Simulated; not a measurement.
# O6KClSe4, PBE: a self-consistent calculation at fixed positions

Program: an electronic-structure code (development build), plane waves with its own PAW datasets. The cell is a known structure type with other elements put in, then strained and with its atoms displaced. It was generated, and needn't be a real material.

## Input

Lengths are in Å, energies in eV and positions fractional. Keys for the starting density, mixing and convergence are left out.

```yaml
crystal:
  lattice:
    - [5.415903, -0.017453, 0.003133]
    - [-2.723066, 4.659858, -0.00801]
    - [0.005297, -0.012581, 9.136549]
  atoms:
    - { symbol: O, position: [0.501098, 0.007946, 0.312282] }
    - { symbol: O, position: [0.500226, 0.499571, 0.320539] }
    - { symbol: O, position: [0.996957, 0.513766, 0.31887] }
    - { symbol: O, position: [0.990325, 0.491888, 0.680072] }
    - { symbol: O, position: [0.502656, 0.507781, 0.687863] }
    - { symbol: O, position: [0.493572, 0.993613, 0.68599] }
    - { symbol: K, position: [0.995732, 0.998026, 0.493397] }
    - { symbol: Cl, position: [0.999759, 0.012765, 0.004425] }
    - { symbol: Se, position: [0.334734, 0.661045, 0.20498] }
    - { symbol: Se, position: [0.648976, 0.336902, 0.203628] }
    - { symbol: Se, position: [0.326185, 0.661476, 0.792783] }
    - { symbol: Se, position: [0.665082, 0.341383, 0.794583] }
kpoints:
  mp_grid: { grid: [4, 4, 2], shift: [0.5, 0.0, 0.0] }
magnetization:
  spin_polarized: false
scf:
  occupations: { method: fermi_dirac }
  lower_state_search: "off"
hamiltonian:
  pseudopotentials: { kind: paw }
  xc: pbe
basis:
  ecutwfc: 420
```

## Result

- Free energy: -27886.3487 eV per cell, -2323.8624 eV per atom (its zero depends on the PAW datasets)
- Energy extrapolated to zero smearing: -27886.1952 eV per cell
- Valence electrons: 116
- k-points at the start of the run: 16
- Spin: not polarised

Electrons near each atom are the smooth valence density's integral over a sphere (radii in Å: O 0.95, K 1.40, Cl 1.28, Se 1.40). The spheres may overlap, only waves up to 11 Å⁻¹ are summed, and the values aren't ionic charges.

| Atom | Electrons |
|---|---|
| O 1 | 5.67 |
| O 2 | 5.69 |
| O 3 | 5.61 |
| O 4 | 5.66 |
| O 5 | 5.70 |
| O 6 | 5.66 |
| K 7 | 7.78 |
| Cl 8 | 6.10 |
| Se 9 | 15.50 |
| Se 10 | 15.65 |
| Se 11 | 15.71 |
| Se 12 | 15.65 |

Long-wave Fourier components of the smooth valence density, as its integral over the cell times exp(-iG·r), in electrons:

| h k l | d, Å | Re | Im |
|---|---|---|---|
| 0 0 1 | 9.136 | 0.98 | -0.36 |
| 1 -1 0 | 4.694 | -22.2 | -1.13 |
| 1 0 0 | 4.667 | -25.6 | -0.56 |
| 0 1 0 | 4.651 | -26.3 | 0.08 |
| 0 0 2 | 4.568 | -53.0 | -0.06 |
| 1 -1 1 | 4.179 | -4.30 | -1.60 |
| 1 -1 -1 | 4.171 | -2.66 | 1.84 |
| 1 0 -1 | 4.157 | -4.43 | -1.40 |
| 1 0 1 | 4.156 | -5.27 | 0.60 |
| 0 1 -1 | 4.149 | -4.05 | -0.02 |
| 0 1 1 | 4.140 | -4.54 | -1.62 |
| 1 -1 2 | 3.278 | 33.3 | 1.45 |
| 1 -1 -2 | 3.270 | 31.9 | 1.08 |
| 1 0 -2 | 3.265 | 35.8 | -0.08 |

This state isn't known to be the ground state.
